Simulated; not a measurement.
# CrCl2, LC-ωPBE: a self-consistent calculation at fixed positions

Program: an electronic-structure code (development build), plane waves with its own PAW datasets. The cell is a known structure type with other elements put in, at an estimated volume. It was generated, and needn't be a real material.

## Input

Lengths are in Å, energies in eV and positions fractional. Keys for the starting density, mixing and convergence are left out.

```yaml
crystal:
  lattice:
    - [3.65349705, 0.0, 0.0]
    - [-1.82674853, 3.16402171, 0.0]
    - [-1.82674853, 1.05467053, 5.91687826]
  atoms:
    - { symbol: Cr, position: [0.0, 0.0, 0.0], spin: 3.0 }
    - { symbol: Cl, position: [0.58833, 0.41167, 0.765], spin: 0.0 }
    - { symbol: Cl, position: [0.41167, 0.58833, 0.235], spin: 0.0 }
kpoints:
  mp_grid: { grid: [6, 6, 3], shift: [0, 0, 0] }
magnetization:
  spin_polarized: true
scf:
  occupations: { method: fermi_dirac }
hamiltonian:
  pseudopotentials: { kind: paw }
  xc: lc_wpbe
basis:
  ecutwfc: 420
```

## Result

- Free energy: -5544.0047 eV per cell, -1848.0016 eV per atom (its zero depends on the PAW datasets)
- Energy extrapolated to zero smearing: -5544.0047 eV per cell
- Valence electrons: 28
- k-points at the start of the run: 34
- Spin: collinear
- Total spin moment of the cell: about 4.0 μB

Electrons near each atom are the smooth valence density's integral over a sphere (radii in Å: Cr 1.40, Cl 1.28). The spheres may overlap, only waves up to 11 Å⁻¹ are summed, and the values aren't ionic charges. The spin moments are the program's own, from other spheres that don't overlap.

| Atom | Electrons | Spin moment, μB |
|---|---|---|
| Cr 1 | 12.87 | 3.55 |
| Cl 2 | 6.30 | 0.03 |
| Cl 3 | 6.30 | 0.03 |

Long-wave Fourier components of the smooth valence density, as the integral over the cell of the density times exp(-iG·r), in electrons:

| h k l | d, Å | Re | Im |
|---|---|---|---|
| 0 0 1 | 5.917 | 13.3 | 0.00 |
| 1 0 0 | 3.115 | 3.22 | 0.00 |
| 0 1 0 | 3.115 | 3.22 | 0.00 |
| 1 -1 -1 | 3.115 | 3.21 | 0.00 |
| 0 1 1 | 2.980 | 12.3 | 0.00 |
| 1 0 -1 | 2.980 | 12.3 | 0.00 |
| 1 -1 0 | 2.980 | 12.4 | 0.00 |
| 0 0 2 | 2.958 | 2.52 | 0.00 |
| 0 1 -1 | 2.576 | 5.04 | 0.00 |
| 1 0 1 | 2.576 | 5.04 | 0.00 |
| 1 -1 -2 | 2.576 | 5.01 | 0.00 |
| 1 0 -2 | 2.362 | 12.1 | 0.00 |
| 1 -1 1 | 2.362 | 12.3 | 0.00 |
| 0 1 2 | 2.362 | 12.1 | 0.00 |

This state isn't known to be the ground state.
